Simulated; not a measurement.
# Cu2Ag2Se2, PBE with spin-orbit coupling: a self-consistent calculation at fixed positions

Program: an electronic-structure code (development build), plane waves with its own PAW datasets. The cell is strained, with displaced atoms. It was generated, and needn't be a real material.

## Input

Lengths are in Å, energies in eV and positions fractional. Keys for the starting density, mixing and convergence are left out.

```yaml
crystal:
  lattice:
    - [4.198101, 0.075392, -0.021012]
    - [0.074749, 4.19965, -0.009262]
    - [-0.032298, -0.01436, 6.118331]
  atoms:
    - { symbol: Cu, position: [0.2761, 0.764413, 0.072858], spin: 1, spin_axis: [-0.00528, -0.00235, 0.99998] }
    - { symbol: Cu, position: [0.719695, 0.262544, 0.880035], spin: 1, spin_axis: [-0.00528, -0.00235, 0.99998] }
    - { symbol: Ag, position: [0.228739, 0.239337, 0.428083] }
    - { symbol: Ag, position: [0.754331, 0.79702, 0.567495] }
    - { symbol: Se, position: [0.225389, 0.24226, 0.863095] }
    - { symbol: Se, position: [0.736832, 0.76284, 0.181464] }
kpoints:
  mp_grid: { grid: [4, 4, 3], shift: [0.0, 0.0, 0.5] }
magnetization:
  noncollinear: true
  spin_orbit: true
scf:
  occupations: { method: fermi_dirac, width: 0.0403 }
hamiltonian:
  pseudopotentials: { kind: paw_fr }
  xc: pbe
basis:
  ecutwfc: 420
```

## Result

- Free energy: -39373.1022 eV per cell, -6562.1837 eV per atom (its zero depends on the PAW datasets)
- Energy extrapolated to zero smearing: -39373.0989 eV per cell
- Valence electrons: 108
- k-points at the start of the run: 48
- Spin: spinor wavefunctions, with every site's spin moment under 0.01 μB

Electrons near each atom are the smooth valence density's integral over a sphere (radii in Å: Cu 1.40, Ag 1.40, Se 1.40). The spheres may overlap, only waves up to 11 Å⁻¹ are summed, and the values aren't ionic charges.

| Atom | Electrons |
|---|---|
| Cu 1 | 19.08 |
| Cu 2 | 19.05 |
| Ag 3 | 17.91 |
| Ag 4 | 18.07 |
| Se 5 | 15.58 |
| Se 6 | 15.50 |

Long-wave Fourier components of the smooth valence density, as the integral over the cell of the density times exp(-iG·r), in electrons:

| h k l | d, Å | Re | Im |
|---|---|---|---|
| 0 0 1 | 6.118 | 13.2 | 1.64 |
| 0 1 0 | 4.198 | 7.32 | -0.67 |
| 1 0 0 | 4.196 | -2.43 | 0.18 |
| 1 0 -1 | 3.477 | 3.50 | -6.35 |
| 0 1 -1 | 3.468 | -28.9 | 0.80 |
| 0 1 1 | 3.454 | 22.2 | -0.46 |
| 1 0 1 | 3.444 | -14.7 | -4.84 |
| 0 0 2 | 3.059 | 17.5 | 5.96 |
| 1 1 0 | 3.022 | -17.4 | -2.82 |
| 1 -1 0 | 2.916 | 17.2 | 4.20 |
| 1 1 -1 | 2.721 | 35.4 | -10.3 |
| 1 1 1 | 2.698 | 28.0 | 0.99 |
| 1 -1 -1 | 2.636 | -34.2 | 1.06 |
| 1 -1 1 | 2.628 | -28.7 | -8.64 |

This state isn't known to be the ground state.
